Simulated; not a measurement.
# Be3F6, r2SCAN: a self-consistent calculation at fixed positions

Program: an electronic-structure code (development build), plane waves with its own PAW datasets. The cell matches entry 1537223 of the Crystallography Open Database, at 1.049 times its volume per atom.

## Input

Lengths are in Å, energies in eV and positions fractional. Keys for the starting density, mixing and convergence are left out.

```yaml
crystal:
  lattice:
    - [4.762781, 0.0, 0.0]
    - [-2.38139, 4.124692, 0.0]
    - [0.0, 0.0, 5.267708]
  atoms:
    - { symbol: Be, position: [0.47, 0.0, 0.3333] }
    - { symbol: Be, position: [0.0, 0.47, 0.66663] }
    - { symbol: Be, position: [0.53, 0.53, 0.99997] }
    - { symbol: F, position: [0.419, 0.269, 0.213] }
    - { symbol: F, position: [0.731, 0.15, 0.54633] }
    - { symbol: F, position: [0.85, 0.581, 0.87967] }
    - { symbol: F, position: [0.269, 0.419, 0.787] }
    - { symbol: F, position: [0.15, 0.731, 0.45367] }
    - { symbol: F, position: [0.581, 0.85, 0.12033] }
kpoints:
  mp_grid: { grid: [5, 5, 4], shift: [0.0, 0.0, 0.5] }
magnetization:
  spin_polarized: false
scf:
  occupations: { method: fermi_dirac, width: 0.0579 }
  lower_state_search: "off"
hamiltonian:
  pseudopotentials: { kind: paw }
  xc: r2scan
basis:
  ecutwfc: 500
```

## Result

- Free energy: -5152.6442 eV per cell, -572.5160 eV per atom (its zero depends on the PAW datasets)
- Energy extrapolated to zero smearing: -5152.6442 eV per cell
- Valence electrons: 48
- k-points at the start of the run: 18
- Spin: not polarised

Electrons near each atom are the smooth valence density's integral over a sphere (radii in Å: Be 1.31, F 0.96). The spheres may overlap, only waves up to 11 Å⁻¹ are summed, and the values aren't ionic charges.

| Atom | Electrons |
|---|---|
| Be 1 | 5.61 |
| Be 2 | 5.61 |
| Be 3 | 5.61 |
| F 4 | 6.85 |
| F 5 | 6.85 |
| F 6 | 6.85 |
| F 7 | 6.85 |
| F 8 | 6.85 |
| F 9 | 6.85 |

Long-wave Fourier components of the smooth valence density, as its integral over the cell times exp(-iG·r), in electrons:

| h k l | d, Å | Re | Im |
|---|---|---|---|
| 1 -1 0 | 4.125 | -5.78 | 0.00 |
| 0 1 0 | 4.125 | -5.78 | 0.00 |
| 1 0 0 | 4.125 | -5.78 | 0.00 |
| 1 -1 1 | 3.248 | 8.18 | 0.00 |
| 1 -1 -1 | 3.248 | 14.1 | 0.00 |
| 0 1 1 | 3.248 | -4.09 | -7.08 |
| 0 1 -1 | 3.248 | -7.07 | 12.2 |
| 1 0 1 | 3.248 | -7.07 | 12.2 |
| 1 0 -1 | 3.248 | -4.09 | -7.08 |
| 1 -2 0 | 2.381 | -5.39 | 11.1 |
| 2 -1 0 | 2.381 | -5.39 | -11.1 |
| 1 1 0 | 2.381 | -5.39 | 11.1 |
| 0 1 2 | 2.220 | 1.50 | -2.59 |
| 0 1 -2 | 2.220 | 9.54 | 16.5 |

This state isn't known to be the ground state.
